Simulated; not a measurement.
# Ba7F16, r2SCAN: a self-consistent calculation at fixed positions

Program: an electronic-structure code (development build), plane waves with its own PAW datasets. The cell is a crystal's, with a point defect. It was generated, and needn't be a real material.

## Input

Lengths are in Å, energies in eV and positions fractional. Keys for the starting density, mixing and convergence are left out.

```yaml
crystal:
  lattice:
    - [0.0, 6.1551379, 6.1551379]
    - [6.1551379, 0.0, 6.1551379]
    - [6.1551379, 6.1551379, 0.0]
  atoms:
    - { symbol: Ba, position: [0.0, 0.0, 0.5] }
    - { symbol: Ba, position: [0.0, 0.5, 0.0] }
    - { symbol: Ba, position: [0.0, 0.5, 0.5] }
    - { symbol: Ba, position: [0.5, 0.0, 0.0] }
    - { symbol: Ba, position: [0.5, 0.0, 0.5] }
    - { symbol: Ba, position: [0.5, 0.5, 0.0] }
    - { symbol: Ba, position: [0.5, 0.5, 0.5] }
    - { symbol: F, position: [0.129217398, 0.129217398, 0.129217398], spin: 0.125 }
    - { symbol: F, position: [0.129217398, 0.129217398, 0.612347806], spin: 0.125 }
    - { symbol: F, position: [0.129217398, 0.612347806, 0.129217398], spin: 0.125 }
    - { symbol: F, position: [0.125, 0.625, 0.625] }
    - { symbol: F, position: [0.612347806, 0.129217398, 0.129217398], spin: 0.125 }
    - { symbol: F, position: [0.625, 0.125, 0.625] }
    - { symbol: F, position: [0.625, 0.625, 0.125] }
    - { symbol: F, position: [0.625, 0.625, 0.625] }
    - { symbol: F, position: [0.375, 0.375, 0.375] }
    - { symbol: F, position: [0.375, 0.375, 0.875] }
    - { symbol: F, position: [0.375, 0.875, 0.375] }
    - { symbol: F, position: [0.387652194, 0.870782602, 0.870782602], spin: 0.125 }
    - { symbol: F, position: [0.875, 0.375, 0.375] }
    - { symbol: F, position: [0.870782602, 0.387652194, 0.870782602], spin: 0.125 }
    - { symbol: F, position: [0.870782602, 0.870782602, 0.387652194], spin: 0.125 }
    - { symbol: F, position: [0.870782602, 0.870782602, 0.870782602], spin: 0.125 }
kpoints:
  mp_grid: { grid: [3, 3, 3], shift: [0.0, 0.0, 0.0] }
magnetization:
  spin_polarized: true
scf:
  occupations: { method: fermi_dirac }
hamiltonian:
  pseudopotentials: { kind: paw }
  xc: r2scan
basis:
  ecutwfc: 500
total_charge: -1
```

## Result

- Free energy: -54744.6478 eV per cell, -2380.2021 eV per atom (its zero depends on the PAW datasets)
- Energy extrapolated to zero smearing: -54744.4656 eV per cell
- Valence electrons: 183
- k-points at the start of the run: 4
- Spin: collinear
- Total spin moment of the cell: about 0.7 μB

Electrons near each atom are the smooth valence density's integral over a sphere (radii in Å: Ba 1.40, F 0.96). The spheres may overlap, only waves up to 11 Å⁻¹ are summed, and the values aren't ionic charges. The spin moments are the program's own, from other spheres that don't overlap.

| Atom | Electrons | Spin moment, μB |
|---|---|---|
| Ba 1 | 7.38 | 0.00 |
| Ba 2 | 7.38 | 0.00 |
| Ba 3 | 7.38 | 0.00 |
| Ba 4 | 7.38 | 0.00 |
| Ba 5 | 7.38 | 0.00 |
| Ba 6 | 7.38 | 0.00 |
| Ba 7 | 7.37 | 0.00 |
| F 8 | 6.68 | 0.07 |
| F 9 | 6.68 | 0.07 |
| F 10 | 6.68 | 0.07 |
| F 11 | 6.74 | 0.00 |
| F 12 | 6.68 | 0.07 |
| F 13 | 6.74 | 0.00 |
| F 14 | 6.74 | 0.00 |
| F 15 | 6.74 | 0.00 |
| F 16 | 6.74 | 0.00 |
| F 17 | 6.74 | 0.00 |
| F 18 | 6.74 | 0.00 |
| F 19 | 6.68 | 0.07 |
| F 20 | 6.74 | 0.00 |
| F 21 | 6.68 | 0.07 |
| F 22 | 6.68 | 0.07 |
| F 23 | 6.68 | 0.07 |

Long-wave Fourier components of the smooth valence density, as its integral over the cell times exp(-iG·r), in electrons:

| h k l | d, Å | Re | Im |
|---|---|---|---|
| 0 1 0 | 7.107 | -9.21 | 0.00 |
| 1 0 0 | 7.107 | -9.21 | 0.00 |
| 1 1 1 | 7.107 | -9.21 | 0.00 |
| 0 0 1 | 7.107 | -9.21 | 0.00 |
| 0 1 1 | 6.155 | -10.1 | 0.00 |
| 1 0 1 | 6.155 | -10.1 | 0.00 |
| 1 1 0 | 6.155 | -10.1 | 0.00 |
| 0 1 -1 | 4.352 | -5.45 | 0.00 |
| 1 0 -1 | 4.352 | -5.45 | 0.00 |
| 1 -1 0 | 4.352 | -5.45 | 0.00 |
| 1 2 1 | 4.352 | -5.45 | 0.00 |
| 2 1 1 | 4.352 | -5.45 | 0.00 |
| 1 1 2 | 4.352 | -5.45 | 0.00 |
| 0 2 1 | 3.712 | -5.02 | 0.00 |

This state isn't known to be the ground state.
